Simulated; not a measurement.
# W3Lu, PBE: a self-consistent calculation at fixed positions

Program: an electronic-structure code (development build), plane waves with its own PAW datasets. The cell is a known structure type with other elements put in, at an estimated volume. It was generated, and needn't be a real material.

## Input

Lengths are in Å, energies in eV and positions fractional. Keys for the starting density, mixing and convergence are left out.

```yaml
crystal:
  lattice:
    - [4.289993, 0.0, 0.0]
    - [0.0, 4.289993, 0.0]
    - [0.0, 0.0, 4.289993]
  atoms:
    - { symbol: W, position: [0.0, 0.5, 0.5] }
    - { symbol: W, position: [0.5, 0.0, 0.5] }
    - { symbol: W, position: [0.5, 0.5, 0.0] }
    - { symbol: Lu, position: [0.0, 0.0, 0.0] }
kpoints:
  mp_grid: { grid: [4, 4, 4], shift: [0.5, 0.5, 0.5] }
magnetization:
  spin_polarized: false
scf:
  occupations: { method: fermi_dirac }
  lower_state_search: "off"
hamiltonian:
  pseudopotentials: { kind: paw }
  xc: pbe
basis:
  ecutwfc: 420
```

## Result

- Free energy: -45883.6420 eV per cell, -11470.9105 eV per atom (its zero depends on the PAW datasets)
- Energy extrapolated to zero smearing: -45883.5525 eV per cell
- Valence electrons: 67
- k-points at the start of the run: 4
- Spin: not polarised

Electrons near each atom are the smooth valence density's integral over a sphere (radii in Å: W 1.40, Lu 1.40). The spheres may overlap, only waves up to 11 Å⁻¹ are summed, and the values aren't ionic charges.

| Atom | Electrons |
|---|---|
| W 1 | 12.22 |
| W 2 | 12.22 |
| W 3 | 12.22 |
| Lu 4 | 23.18 |

Long-wave Fourier components of the smooth valence density, as its integral over the cell times exp(-iG·r), in electrons:

| h k l | d, Å | Re | Im |
|---|---|---|---|
| 0 0 1 | 4.290 | 10.4 | 0.00 |
| 0 1 0 | 4.290 | 10.4 | 0.00 |
| 1 0 0 | 4.290 | 10.4 | 0.00 |
| 0 1 1 | 3.034 | 9.94 | 0.00 |
| 0 1 -1 | 3.034 | 9.94 | 0.00 |
| 1 0 1 | 3.034 | 9.94 | 0.00 |
| 1 0 -1 | 3.034 | 9.94 | 0.00 |
| 1 1 0 | 3.034 | 9.94 | 0.00 |
| 1 -1 0 | 3.034 | 9.94 | 0.00 |
| 1 1 1 | 2.477 | 32.0 | 0.00 |
| 1 1 -1 | 2.477 | 32.0 | 0.00 |
| 1 -1 1 | 2.477 | 32.0 | 0.00 |
| 1 -1 -1 | 2.477 | 32.0 | 0.00 |
| 0 0 2 | 2.145 | 26.6 | 0.00 |

This state isn't known to be the ground state.
